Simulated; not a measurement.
# Rh2Bi2, r2SCANh: a self-consistent calculation at fixed positions

Program: an electronic-structure code (development build), plane waves with its own PAW datasets. The cell is strained, with displaced atoms. It was generated, and needn't be a real material.

## Input

Lengths are in Å, energies in eV and positions fractional. Keys for the starting density, mixing and convergence are left out.

```yaml
crystal:
  lattice:
    - [4.237945, -0.003971, -0.000795]
    - [-2.122411, 3.672442, -0.004175]
    - [-0.001099, -0.007303, 5.857604]
  atoms:
    - { symbol: Rh, position: [0.013854, 0.985418, 0.998429] }
    - { symbol: Rh, position: [0.008514, 0.010709, 0.529548] }
    - { symbol: Bi, position: [0.295523, 0.662599, 0.269722] }
    - { symbol: Bi, position: [0.693839, 0.3353, 0.774348] }
kpoints:
  mp_grid: { grid: [3, 3, 2], shift: [0, 0, 0] }
magnetization:
  spin_polarized: false
scf:
  occupations: { method: fermi_dirac }
hamiltonian:
  pseudopotentials: { kind: paw }
  xc: r2scanh
basis:
  ecutwfc: 500
```

## Result

The hybrid ran on the mesh above. Its free energy and density were then corrected to a 5×5×3 mesh, by adding the change that an r2SCAN run showed between the two meshes.

- Free energy: -37649.9308 eV per cell, -9412.4827 eV per atom (its zero depends on the PAW datasets)
- Valence electrons: 64
- k-points at the start of the run: 10
- Spin: not polarised

Electrons near each atom are the smooth valence density's integral over a sphere (radii in Å: Rh 1.40, Bi 1.40). The spheres may overlap, only waves up to 11 Å⁻¹ are summed, and the values aren't ionic charges.

| Atom | Electrons |
|---|---|
| Rh 1 | 16.28 |
| Rh 2 | 16.25 |
| Bi 3 | 12.81 |
| Bi 4 | 12.88 |

Long-wave Fourier components of the smooth valence density, as its integral over the cell times exp(-iG·r), in electrons:

| h k l | d, Å | Re | Im |
|---|---|---|---|
| 0 0 1 | 5.858 | 0.61 | 2.87 |
| 1 -1 0 | 3.673 | 12.3 | -2.38 |
| 0 1 0 | 3.670 | 15.0 | 0.25 |
| 1 0 0 | 3.667 | 18.8 | -1.96 |
| 0 1 -1 | 3.114 | -13.9 | -2.43 |
| 1 -1 1 | 3.113 | 12.2 | -1.35 |
| 1 -1 -1 | 3.111 | -12.3 | -6.37 |
| 1 0 -1 | 3.111 | 15.2 | 0.09 |
| 0 1 1 | 3.107 | 14.0 | 2.11 |
| 1 0 1 | 3.106 | -15.2 | 3.41 |
| 0 0 2 | 2.929 | 5.63 | 0.59 |
| 0 1 -2 | 2.292 | 21.0 | 4.55 |
| 1 -1 2 | 2.291 | 22.8 | -5.95 |
| 1 0 -2 | 2.290 | 19.3 | 2.81 |

This state isn't known to be the ground state.
